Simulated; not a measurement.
# Cs2H6B6, r2SCAN: a self-consistent calculation at fixed positions

Program: an electronic-structure code (development build), plane waves with its own PAW datasets. The cell is strained, with displaced atoms. It was generated, and needn't be a real material.

## Input

Lengths are in Å, energies in eV and positions fractional. Keys for the starting density, mixing and convergence are left out.

```yaml
crystal:
  lattice:
    - [0.025102, 4.936649, 4.85135]
    - [4.88396, 0.030806, 4.845645]
    - [4.846, 4.892985, 0.068766]
  atoms:
    - { symbol: Cs, position: [0.246707, 0.227888, 0.254573] }
    - { symbol: Cs, position: [0.738398, 0.766672, 0.76185] }
    - { symbol: H, position: [0.744309, 0.236183, 0.253218] }
    - { symbol: H, position: [0.251655, 0.745115, 0.241131] }
    - { symbol: H, position: [0.238866, 0.753299, 0.75912] }
    - { symbol: H, position: [0.759683, 0.230968, 0.761062] }
    - { symbol: H, position: [0.251821, 0.231426, 0.736919] }
    - { symbol: H, position: [0.766822, 0.743912, 0.263425] }
    - { symbol: B, position: [0.881931, 0.117956, 0.118388] }
    - { symbol: B, position: [0.113605, 0.881371, 0.116399] }
    - { symbol: B, position: [0.095708, 0.883936, 0.872565] }
    - { symbol: B, position: [0.874214, 0.124428, 0.909961] }
    - { symbol: B, position: [0.136926, 0.141503, 0.84377] }
    - { symbol: B, position: [0.889839, 0.874291, 0.116792] }
kpoints:
  mp_grid: { grid: [3, 3, 3], shift: [0.5, 0.5, 0.0] }
magnetization:
  spin_polarized: false
scf:
  occupations: { method: cold, width: 0.2128 }
  lower_state_search: "off"
hamiltonian:
  pseudopotentials: { kind: paw }
  xc: r2scan
basis:
  ecutwfc: 500
```

## Result

- Free energy: -12409.0225 eV per cell, -886.3588 eV per atom (its zero depends on the PAW datasets)
- Energy extrapolated to zero smearing: -12409.0225 eV per cell
- Valence electrons: 42
- k-points at the start of the run: 14
- Spin: not polarised

Electrons near each atom are the smooth valence density's integral over a sphere (radii in Å: Cs 1.40, H 0.66, B 1.15). The spheres may overlap, only waves up to 11 Å⁻¹ are summed, and the values aren't ionic charges.

| Atom | Electrons |
|---|---|
| Cs 1 | 6.68 |
| Cs 2 | 6.68 |
| H 3 | 0.76 |
| H 4 | 0.73 |
| H 5 | 0.78 |
| H 6 | 0.72 |
| H 7 | 0.97 |
| H 8 | 0.76 |
| B 9 | 4.02 |
| B 10 | 3.72 |
| B 11 | 3.82 |
| B 12 | 4.14 |
| B 13 | 3.66 |
| B 14 | 4.15 |

Long-wave Fourier components of the smooth valence density, as its integral over the cell times exp(-iG·r), in electrons:

| h k l | d, Å | Re | Im |
|---|---|---|---|
| 1 1 1 | 5.654 | 9.90 | 0.03 |
| 1 0 0 | 5.615 | 10.8 | 0.11 |
| 0 1 0 | 5.607 | 12.3 | -0.20 |
| 0 0 1 | 5.548 | 10.9 | 0.15 |
| 1 0 1 | 4.899 | 0.30 | 0.64 |
| 0 1 1 | 4.852 | 0.04 | 0.53 |
| 1 1 0 | 4.813 | -0.38 | -0.12 |
| 2 1 1 | 3.460 | 10.2 | 1.24 |
| 1 -1 0 | 3.452 | 10.2 | 0.05 |
| 1 1 2 | 3.443 | 10.2 | -0.06 |
| 1 2 1 | 3.440 | 9.22 | -0.18 |
| 0 1 -1 | 3.407 | 9.45 | 0.38 |
| 1 0 -1 | 3.395 | 9.44 | 1.18 |
| 2 1 2 | 2.961 | 3.49 | 0.55 |

This state isn't known to be the ground state.
